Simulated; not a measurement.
# S8Mo6Yb, a composed functional: a self-consistent calculation at fixed positions

Program: an electronic-structure code (development build), plane waves with its own PAW datasets. The cell is strained, with displaced atoms. It was generated, and needn't be a real material.

## Input

Lengths are in Å, energies in eV and positions fractional. Keys for the starting density, mixing and convergence are left out.

```yaml
crystal:
  lattice:
    - [6.794365, -0.027354, 0.03963]
    - [0.046875, 6.358487, 0.089202]
    - [0.113556, 0.157185, 6.086927]
  atoms:
    - { symbol: S, position: [0.226386, 0.246434, 0.229861] }
    - { symbol: S, position: [0.757647, 0.749803, 0.768947] }
    - { symbol: S, position: [0.390114, 0.12616, 0.718057] }
    - { symbol: S, position: [0.749267, 0.391424, 0.130244] }
    - { symbol: S, position: [0.122787, 0.735599, 0.375932] }
    - { symbol: S, position: [0.631452, 0.876868, 0.251559] }
    - { symbol: S, position: [0.251905, 0.625675, 0.862426] }
    - { symbol: S, position: [0.88039, 0.241762, 0.623291] }
    - { symbol: Mo, position: [0.21297, 0.413397, 0.560762] }
    - { symbol: Mo, position: [0.551675, 0.234874, 0.43518] }
    - { symbol: Mo, position: [0.426386, 0.54201, 0.21813] }
    - { symbol: Mo, position: [0.781691, 0.558511, 0.434325] }
    - { symbol: Mo, position: [0.450582, 0.756524, 0.582297] }
    - { symbol: Mo, position: [0.57533, 0.445189, 0.78246] }
    - { symbol: Yb, position: [0.000478, 0.991419, 0.007384] }
kpoints:
  mp_grid: { grid: [3, 3, 3], shift: [0.5, 0.0, 0.5] }
magnetization:
  spin_polarized: false
scf:
  occupations: { method: fermi_dirac, width: 0.1192 }
  lower_state_search: "off"
hamiltonian:
  pseudopotentials: { kind: paw }
  xc: { exchange: { rpbe: 0.8, pbe: 0.2 }, correlation: lda }
basis:
  ecutwfc: 420
```

## Result

- Free energy: -51315.8931 eV per cell, -3421.0595 eV per atom (its zero depends on the PAW datasets)
- Energy extrapolated to zero smearing: -51315.7078 eV per cell
- Valence electrons: 156
- k-points at the start of the run: 14
- Spin: not polarised

Electrons near each atom are the smooth valence density's integral over a sphere (radii in Å: S 1.32, Mo 1.40, Yb 1.40). The spheres may overlap, only waves up to 11 Å⁻¹ are summed, and the values aren't ionic charges.

| Atom | Electrons |
|---|---|
| S 1 | 5.71 |
| S 2 | 5.71 |
| S 3 | 5.95 |
| S 4 | 5.84 |
| S 5 | 5.58 |
| S 6 | 5.58 |
| S 7 | 5.77 |
| S 8 | 5.60 |
| Mo 9 | 13.21 |
| Mo 10 | 13.40 |
| Mo 11 | 13.16 |
| Mo 12 | 13.26 |
| Mo 13 | 13.21 |
| Mo 14 | 13.26 |
| Yb 15 | 21.99 |

Long-wave Fourier components of the smooth valence density, as the integral over the cell of the density times exp(-iG·r), in electrons:

| h k l | d, Å | Re | Im |
|---|---|---|---|
| 1 0 0 | 6.793 | -17.4 | 0.79 |
| 0 1 0 | 6.354 | -21.9 | -1.30 |
| 0 0 1 | 6.083 | -17.5 | -0.15 |
| 1 1 0 | 4.646 | 27.6 | 0.66 |
| 1 -1 0 | 4.635 | 29.0 | -1.39 |
| 1 0 1 | 4.587 | 27.4 | -2.16 |
| 0 1 1 | 4.484 | 26.8 | 3.70 |
| 1 0 -1 | 4.478 | 25.0 | 2.93 |
| 0 1 -1 | 4.309 | 27.2 | 3.53 |
| 1 1 1 | 3.777 | 32.4 | 0.70 |
| 1 -1 -1 | 3.709 | 26.0 | 0.86 |
| 1 -1 1 | 3.664 | 22.1 | -2.00 |
| 1 1 -1 | 3.613 | 23.2 | 1.21 |
| 2 0 0 | 3.396 | 14.1 | -1.60 |

This state isn't known to be the ground state.
